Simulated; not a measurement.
# TeO4H5, a composed functional: a self-consistent calculation at fixed positions

Program: an electronic-structure code (development build), plane waves with its own PAW datasets. The system is an isolated atom, molecule or cluster in a periodic box.

## Input

Lengths are in Å, energies in eV and positions fractional. Keys for the starting density, mixing and convergence are left out.

```yaml
crystal:
  lattice:
    - [13.544965, 0.0, 0.0]
    - [0.0, 13.362881, 0.0]
    - [0.0, 0.0, 13.015522]
  atoms:
    - { symbol: Te, position: [0.483834306, 0.47933127, 0.442798526] }
    - { symbol: O, position: [0.400529531, 0.607216192, 0.442016185] }
    - { symbol: H, position: [0.376482702, 0.646858143, 0.502853274] }
    - { symbol: H, position: [0.377559596, 0.648471128, 0.381316104] }
    - { symbol: O, position: [0.612216748, 0.501092178, 0.369947706] }
    - { symbol: H, position: [0.653196703, 0.557638049, 0.402549845] }
    - { symbol: O, position: [0.402268759, 0.372035078, 0.360910481] }
    - { symbol: H, position: [0.346803297, 0.351528872, 0.390384855] }
    - { symbol: O, position: [0.508432878, 0.426218053, 0.58753882] }
    - { symbol: H, position: [0.4845259, 0.47169256, 0.639089519] }
kpoints:
  mp_grid: { grid: [1, 1, 1], shift: [0, 0, 0] }
magnetization:
  spin_polarized: true
scf:
  occupations: { method: gaussian, width: 0.1586 }
hamiltonian:
  pseudopotentials: { kind: paw }
  xc:
    exchange: pbe
    correlation: pbe
    exx: { coeff: 0.263, omega: 0.232 }
basis:
  ecutwfc: 420
```

## Result

- Free energy: -9325.7976 eV per cell, -932.5798 eV per atom (its zero depends on the PAW datasets)
- Valence electrons: 45
- k-points at the start of the run: 1
- Spin: collinear
- Total spin moment of the cell: about 1.0 μB

Electrons near each atom are the smooth valence density's integral over a sphere (radii in Å: Te 1.40, O 0.95, H 0.66). The spheres may overlap, only waves up to 11 Å⁻¹ are summed, and the values aren't ionic charges. The spin moments are the program's own, from other spheres that don't overlap.

| Atom | Electrons | Spin moment, μB |
|---|---|---|
| Te 1 | 14.25 | 0.11 |
| O 2 | 6.01 | 0.01 |
| H 3 | 0.93 | 0.00 |
| H 4 | 0.93 | 0.02 |
| O 5 | 5.78 | 0.02 |
| H 6 | 0.91 | 0.01 |
| O 7 | 5.90 | 0.04 |
| H 8 | 1.29 | 0.00 |
| O 9 | 5.83 | 0.01 |
| H 10 | 1.07 | 0.00 |

Long-wave Fourier components of the smooth valence density, as its integral over the cell times exp(-iG·r), in electrons:

| h k l | d, Å | Re | Im |
|---|---|---|---|
| 1 0 0 | 13.545 | -38.9 | -5.50 |
| 0 1 0 | 13.363 | -38.8 | -4.73 |
| 0 0 1 | 13.015 | -36.5 | -14.5 |
| 1 1 0 | 9.513 | 33.6 | 7.59 |
| 1 -1 0 | 9.513 | 34.2 | -1.82 |
| 1 0 1 | 9.385 | 29.8 | 16.1 |
| 1 0 -1 | 9.385 | 34.0 | -6.33 |
| 0 1 1 | 9.324 | 30.7 | 14.8 |
| 0 1 -1 | 9.324 | 32.7 | -9.35 |
| 1 1 1 | 7.680 | -27.2 | -13.8 |
| 1 1 -1 | 7.680 | -29.8 | 2.09 |
| 1 -1 1 | 7.680 | -27.4 | -10.8 |
| 1 -1 -1 | 7.680 | -27.5 | 11.0 |
| 2 0 0 | 6.772 | 24.4 | 8.99 |

This state isn't known to be the ground state.
